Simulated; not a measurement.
# NiV2Se4, PBE +U: a self-consistent calculation at fixed positions

Program: an electronic-structure code (development build), plane waves with its own PAW datasets. The cell is strained, with displaced atoms. It was generated, and needn't be a real material.

## Input

Lengths are in Å, energies in eV and positions fractional. Keys for the starting density, mixing and convergence are left out.

```yaml
crystal:
  lattice:
    - [0.080065, 3.376663, 0.063124]
    - [6.553768, -1.537625, 0.065926]
    - [2.739885, -0.036177, -5.409197]
  atoms:
    - { symbol: Ni, position: [0.03457, 0.98053, 0.048466], spin: 2.0 }
    - { symbol: V, position: [0.727662, 0.455255, 0.313658], spin: 2.0 }
    - { symbol: V, position: [0.241461, 0.546872, 0.707944], spin: 2.0 }
    - { symbol: Se, position: [0.635877, 0.304551, 0.001955] }
    - { symbol: Se, position: [0.384252, 0.731616, 0.966106] }
    - { symbol: Se, position: [0.140945, 0.234697, 0.573635] }
    - { symbol: Se, position: [0.922282, 0.810825, 0.459516] }
kpoints:
  mp_grid: { grid: [6, 3, 4], shift: [0.5, 0.0, 0.5] }
magnetization:
  spin_polarized: true
scf:
  occupations: { method: fermi_dirac }
hamiltonian:
  pseudopotentials: { kind: paw }
  xc: pbe
  hubbard:
    sites:
      - { species: Ni, l: d, u_eff: 1.14 }
      - { species: V, l: d, u_eff: 5.54 }
    projectors: all-electron-ortho-atomic
basis:
  ecutwfc: 420
```

## Result

- Free energy: -33534.4910 eV per cell, -4790.6416 eV per atom (its zero depends on the PAW datasets)
- Energy extrapolated to zero smearing: -33534.4407 eV per cell
- Valence electrons: 108
- k-points at the start of the run: 36
- Spin: collinear
- Total spin moment of the cell: about 5.5 μB

Electrons near each atom are the smooth valence density's integral over a sphere (radii in Å: Ni 1.38, V 1.40, Se 1.40). The spheres may overlap, only waves up to 11 Å⁻¹ are summed, and the values aren't ionic charges. The spin moments are the program's own, from other spheres that don't overlap.

| Atom | Electrons | Spin moment, μB |
|---|---|---|
| Ni 1 | 17.60 | 0.71 |
| V 2 | 12.37 | 2.30 |
| V 3 | 12.57 | 1.90 |
| Se 4 | 15.26 | -0.06 |
| Se 5 | 15.20 | -0.04 |
| Se 6 | 15.35 | -0.12 |
| Se 7 | 15.33 | -0.11 |

Long-wave Fourier components of the smooth valence density, as its integral over the cell times exp(-iG·r), in electrons:

| h k l | d, Å | Re | Im |
|---|---|---|---|
| 0 1 0 | 5.919 | -5.04 | 1.89 |
| 0 0 1 | 5.446 | 9.87 | 1.09 |
| 0 1 1 | 5.346 | 10.8 | -3.66 |
| 0 1 -1 | 3.342 | 7.63 | 7.61 |
| 1 0 0 | 3.294 | 14.3 | -5.60 |
| 0 2 1 | 3.273 | 20.4 | -7.42 |
| 1 -1 0 | 3.195 | 14.9 | -6.73 |
| 0 1 2 | 3.031 | 8.48 | -6.01 |
| 1 -1 -1 | 2.960 | 8.78 | 2.27 |
| 0 2 0 | 2.959 | -10.4 | 13.0 |
| 1 0 1 | 2.934 | 3.83 | -3.51 |
| 0 0 2 | 2.723 | 33.0 | -4.98 |
| 1 0 -1 | 2.716 | -36.1 | 3.12 |
| 0 2 2 | 2.673 | -36.0 | 7.43 |

A later search on this cell and these settings reached a state 2.8 meV per atom lower, so the state above isn't the ground state.
